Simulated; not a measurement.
# K4HgP2, a composed functional: a self-consistent calculation at fixed positions

Program: an electronic-structure code (development build), plane waves with its own PAW datasets. The cell is strained, with displaced atoms. It was generated, and needn't be a real material.

## Input

Lengths are in Å, energies in eV and positions fractional. Keys for the starting density, mixing and convergence are left out.

```yaml
crystal:
  lattice:
    - [2.864436, 4.917577, -0.043731]
    - [-2.819936, 4.891884, -0.031969]
    - [-0.033485, -3.33912, 8.972993]
  atoms:
    - { symbol: K, position: [0.390323, 0.396676, 0.174018] }
    - { symbol: K, position: [0.59166, 0.6322, 0.80845] }
    - { symbol: Hg, position: [0.000977, 0.977421, 0.994091] }
    - { symbol: P, position: [0.075016, 0.071666, 0.271359] }
    - { symbol: P, position: [0.882244, 0.942742, 0.730876] }
    - { symbol: K, position: [0.195399, 0.191238, 0.618578] }
    - { symbol: K, position: [0.782353, 0.774613, 0.374337] }
kpoints:
  mp_grid: { grid: [4, 4, 2], shift: [0.0, 0.0, 0.0] }
magnetization:
  spin_polarized: false
scf:
  occupations: { method: fermi_dirac }
  lower_state_search: "off"
hamiltonian:
  pseudopotentials: { kind: paw }
  xc: { exchange: r2scan, correlation: pbesol }
basis:
  ecutwfc: 500
```

## Result

- Free energy: -21552.0579 eV per cell, -3078.8654 eV per atom (its zero depends on the PAW datasets)
- Energy extrapolated to zero smearing: -21552.0578 eV per cell
- Valence electrons: 66
- k-points at the start of the run: 20
- Spin: not polarised

Electrons near each atom are the smooth valence density's integral over a sphere (radii in Å: K 1.40, Hg 1.40, P 1.39). The spheres may overlap, only waves up to 11 Å⁻¹ are summed, and the values aren't ionic charges.

| Atom | Electrons |
|---|---|
| K 1 | 7.84 |
| K 2 | 7.84 |
| Hg 3 | 18.71 |
| P 4 | 4.39 |
| P 5 | 4.47 |
| K 6 | 7.85 |
| K 7 | 7.85 |

Long-wave Fourier components of the smooth valence density, as its integral over the cell times exp(-iG·r), in electrons:

| h k l | d, Å | Re | Im |
|---|---|---|---|
| 0 0 1 | 8.947 | 12.5 | 0.79 |
| 1 0 0 | 4.846 | 15.2 | 0.33 |
| 1 1 -1 | 4.838 | 14.6 | 3.72 |
| 0 1 0 | 4.816 | 16.5 | 3.32 |
| 1 0 -1 | 4.651 | 10.6 | -0.78 |
| 0 1 -1 | 4.608 | 10.7 | 0.04 |
| 1 1 0 | 4.583 | 11.0 | 0.41 |
| 0 0 2 | 4.473 | 0.65 | 0.35 |
| 1 1 -2 | 3.989 | 5.90 | 2.79 |
| 1 0 1 | 3.956 | 6.16 | -0.70 |
| 0 1 1 | 3.949 | 6.33 | 3.99 |
| 1 0 -2 | 3.655 | 32.3 | -2.21 |
| 0 1 -2 | 3.626 | 31.9 | -0.46 |
| 1 1 1 | 3.593 | 31.8 | 4.56 |

This state isn't known to be the ground state.
